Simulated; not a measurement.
# Rh10Hf6, r2SCAN: a self-consistent calculation at fixed positions

Program: an electronic-structure code (development build), plane waves with its own PAW datasets. The cell matches entry 1523697 of the Crystallography Open Database, at 1.021 times its volume per atom.

## Input

Lengths are in Å, energies in eV and positions fractional. Keys for the starting density, mixing and convergence are left out.

```yaml
crystal:
  lattice:
    - [5.61877217, 0.0, 0.0]
    - [0.0, 10.80455651, 0.0]
    - [0.0, 0.0, 4.27953077]
  atoms:
    - { symbol: Rh, position: [0.303, 0.383, 0.5] }
    - { symbol: Rh, position: [0.697, 0.617, 0.5] }
    - { symbol: Rh, position: [0.803, 0.117, 0.5] }
    - { symbol: Rh, position: [0.197, 0.883, 0.5] }
    - { symbol: Hf, position: [0.0, 0.0, 0.0] }
    - { symbol: Hf, position: [0.5, 0.5, 0.0] }
    - { symbol: Hf, position: [0.353, 0.132, 0.5] }
    - { symbol: Hf, position: [0.647, 0.868, 0.5] }
    - { symbol: Hf, position: [0.853, 0.368, 0.5] }
    - { symbol: Hf, position: [0.147, 0.632, 0.5] }
    - { symbol: Rh, position: [0.0, 0.5, 0.0] }
    - { symbol: Rh, position: [0.5, 0.0, 0.0] }
    - { symbol: Rh, position: [0.119, 0.229, 0.0] }
    - { symbol: Rh, position: [0.881, 0.771, 0.0] }
    - { symbol: Rh, position: [0.619, 0.271, 0.0] }
    - { symbol: Rh, position: [0.381, 0.729, 0.0] }
kpoints:
  mp_grid: { grid: [3, 2, 4], shift: [0.0, 0.0, 0.0] }
magnetization:
  spin_polarized: false
scf:
  occupations: { method: fermi_dirac, width: 0.0106 }
  lower_state_search: "off"
hamiltonian:
  pseudopotentials: { kind: paw }
  xc: r2scan
basis:
  ecutwfc: 500
```

## Result

- Free energy: -158565.1935 eV per cell, -9910.3246 eV per atom (its zero depends on the PAW datasets)
- Energy extrapolated to zero smearing: -158565.1924 eV per cell
- Valence electrons: 326
- k-points at the start of the run: 12
- Spin: not polarised

Electrons near each atom are the smooth valence density's integral over a sphere (radii in Å: Rh 1.40, Hf 1.40). The spheres may overlap, only waves up to 11 Å⁻¹ are summed, and the values aren't ionic charges.

| Atom | Electrons |
|---|---|
| Rh 1 | 16.50 |
| Rh 2 | 16.50 |
| Rh 3 | 16.50 |
| Rh 4 | 16.50 |
| Hf 5 | 24.22 |
| Hf 6 | 24.22 |
| Hf 7 | 24.16 |
| Hf 8 | 24.16 |
| Hf 9 | 24.16 |
| Hf 10 | 24.16 |
| Rh 11 | 16.47 |
| Rh 12 | 16.47 |
| Rh 13 | 16.40 |
| Rh 14 | 16.40 |
| Rh 15 | 16.40 |
| Rh 16 | 16.40 |

Long-wave Fourier components of the smooth valence density, as its integral over the cell times exp(-iG·r), in electrons:

| h k l | d, Å | Re | Im |
|---|---|---|---|
| 0 2 0 | 5.402 | 15.8 | 0.00 |
| 1 1 0 | 4.985 | -0.98 | 0.00 |
| 1 -1 0 | 4.985 | -0.98 | 0.00 |
| 0 0 1 | 4.279 | -14.8 | 0.00 |
| 1 2 0 | 3.894 | -24.6 | 0.00 |
| 1 -2 0 | 3.894 | 24.6 | 0.00 |
| 0 2 1 | 3.354 | 17.2 | 0.00 |
| 0 2 -1 | 3.354 | 17.2 | 0.00 |
| 1 1 1 | 3.247 | 36.8 | 0.00 |
| 1 1 -1 | 3.247 | 36.8 | 0.00 |
| 1 -1 1 | 3.247 | 36.8 | 0.00 |
| 1 -1 -1 | 3.247 | 36.8 | 0.00 |
| 1 3 0 | 3.032 | 26.0 | 0.00 |
| 1 -3 0 | 3.032 | 26.0 | 0.00 |

This state isn't known to be the ground state.
